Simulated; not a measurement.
# Na2O2Hg, PBE: a self-consistent calculation at fixed positions

Program: an electronic-structure code (development build), plane waves with its own PAW datasets. The cell matches entry 1537419 of the Crystallography Open Database, at 1.030 times its volume per atom.

## Input

Lengths are in Å, energies in eV and positions fractional. Keys for the starting density, mixing and convergence are left out.

```yaml
crystal:
  lattice:
    - [0.0, 3.446209, 0.0]
    - [3.446209, 0.0, 0.0]
    - [1.723104, 1.723104, -6.714705]
  atoms:
    - { symbol: Na, position: [0.325, 0.325, 0.35] }
    - { symbol: Na, position: [0.675, 0.675, 0.65] }
    - { symbol: O, position: [0.148, 0.148, 0.704] }
    - { symbol: O, position: [0.852, 0.852, 0.296] }
    - { symbol: Hg, position: [0.0, 0.0, 0.0] }
kpoints:
  mp_grid: { grid: [5, 5, 3], shift: [0.0, 0.0, 0.5] }
magnetization:
  spin_polarized: false
scf:
  occupations: { method: fermi_dirac }
  lower_state_search: "off"
hamiltonian:
  pseudopotentials: { kind: paw }
  xc: pbe
basis:
  ecutwfc: 420
```

## Result

- Free energy: -17921.6141 eV per cell, -3584.3228 eV per atom (its zero depends on the PAW datasets)
- Energy extrapolated to zero smearing: -17921.6141 eV per cell
- Valence electrons: 50
- k-points at the start of the run: 24
- Spin: not polarised

Electrons near each atom are the smooth valence density's integral over a sphere (radii in Å: Na 1.40, O 0.95, Hg 1.40). The spheres may overlap, only waves up to 11 Å⁻¹ are summed, and the values aren't ionic charges.

| Atom | Electrons |
|---|---|
| Na 1 | 8.35 |
| Na 2 | 8.35 |
| O 3 | 5.60 |
| O 4 | 5.60 |
| Hg 5 | 18.84 |

Long-wave Fourier components of the smooth valence density, as its integral over the cell times exp(-iG·r), in electrons:

| h k l | d, Å | Re | Im |
|---|---|---|---|
| 0 0 1 | 6.715 | 4.85 | 0.00 |
| 0 0 2 | 3.357 | 0.98 | 0.00 |
| 0 1 0 | 3.338 | 13.0 | 0.00 |
| 0 1 1 | 3.338 | 13.0 | 0.00 |
| 1 0 0 | 3.338 | 13.0 | 0.00 |
| 1 0 1 | 3.338 | 13.0 | 0.00 |
| 0 1 2 | 2.731 | 16.2 | 0.00 |
| 0 1 -1 | 2.731 | 16.2 | 0.00 |
| 1 0 2 | 2.731 | 16.2 | 0.00 |
| 1 0 -1 | 2.731 | 16.2 | 0.00 |
| 1 1 1 | 2.437 | 29.7 | 0.00 |
| 1 -1 0 | 2.437 | 29.7 | 0.00 |
| 1 1 0 | 2.291 | 0.48 | 0.00 |
| 1 1 2 | 2.291 | 0.48 | 0.00 |

This state isn't known to be the ground state.
